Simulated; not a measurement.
# As10Ge2, a composed functional: a self-consistent calculation at fixed positions

Program: an electronic-structure code (development build), plane waves with its own PAW datasets. The cell is a known structure type with other elements put in, then strained and with its atoms displaced. It was generated, and needn't be a real material.

## Input

Lengths are in Å, energies in eV and positions fractional. Keys for the starting density, mixing and convergence are left out.

```yaml
crystal:
  lattice:
    - [3.440481, 5.979572, -0.020797]
    - [-3.431164, 5.974192, -0.039733]
    - [0.021047, -0.038841, 7.520442]
  atoms:
    - { symbol: As, position: [0.341924, 0.336389, 0.983091] }
    - { symbol: As, position: [0.670779, 0.660258, 0.482966] }
    - { symbol: As, position: [0.336865, 0.3317, 0.51135] }
    - { symbol: As, position: [0.677035, 0.665061, 0.015511] }
    - { symbol: As, position: [0.172567, 0.169651, 0.253988] }
    - { symbol: As, position: [0.836108, 0.336125, 0.74972] }
    - { symbol: As, position: [0.66519, 0.163293, 0.252765] }
    - { symbol: As, position: [0.828855, 0.831224, 0.75523] }
    - { symbol: As, position: [0.16382, 0.675088, 0.245431] }
    - { symbol: As, position: [0.324498, 0.842804, 0.744207] }
    - { symbol: Ge, position: [0.329159, 0.335378, 0.249574] }
    - { symbol: Ge, position: [0.662732, 0.672562, 0.756805] }
kpoints:
  mp_grid: { grid: [3, 3, 3], shift: [0.5, 0.0, 0.0] }
magnetization:
  spin_polarized: false
scf:
  occupations: { method: fermi_dirac, width: 0.0147 }
  lower_state_search: "off"
hamiltonian:
  pseudopotentials: { kind: paw }
  xc: { exchange: r2scan, correlation: pbe }
basis:
  ecutwfc: 500
```

## Result

- Free energy: -57214.1708 eV per cell, -4767.8476 eV per atom (its zero depends on the PAW datasets)
- Energy extrapolated to zero smearing: -57214.1664 eV per cell
- Valence electrons: 178
- k-points at the start of the run: 14
- Spin: not polarised

Electrons near each atom are the smooth valence density's integral over a sphere (radii in Å: As 1.40, Ge 1.40). The spheres may overlap, only waves up to 11 Å⁻¹ are summed, and the values aren't ionic charges.

| Atom | Electrons |
|---|---|
| As 1 | 14.17 |
| As 2 | 14.08 |
| As 3 | 14.26 |
| As 4 | 14.29 |
| As 5 | 14.36 |
| As 6 | 14.22 |
| As 7 | 14.23 |
| As 8 | 14.33 |
| As 9 | 14.17 |
| As 10 | 14.18 |
| Ge 11 | 15.93 |
| Ge 12 | 15.86 |

Long-wave Fourier components of the smooth valence density, as its integral over the cell times exp(-iG·r), in electrons:

| h k l | d, Å | Re | Im |
|---|---|---|---|
| 0 0 1 | 7.520 | 0.30 | -0.38 |
| 1 1 0 | 5.977 | -27.0 | 0.61 |
| 1 0 0 | 5.962 | -25.3 | 0.31 |
| 0 1 0 | 5.953 | -25.1 | 0.18 |
| 1 1 -1 | 4.702 | -38.9 | 1.49 |
| 0 1 -1 | 4.690 | 36.7 | 1.22 |
| 1 0 -1 | 4.672 | 37.9 | 1.16 |
| 1 0 1 | 4.671 | -37.2 | 1.70 |
| 1 1 1 | 4.656 | 37.7 | 1.51 |
| 0 1 1 | 4.645 | -38.0 | 2.05 |
| 0 0 2 | 3.760 | -45.6 | 2.06 |
| 2 1 0 | 3.449 | 42.2 | -4.13 |
| 1 2 0 | 3.445 | 42.3 | 0.19 |
| 1 -1 0 | 3.436 | 42.3 | -3.14 |

This state isn't known to be the ground state.
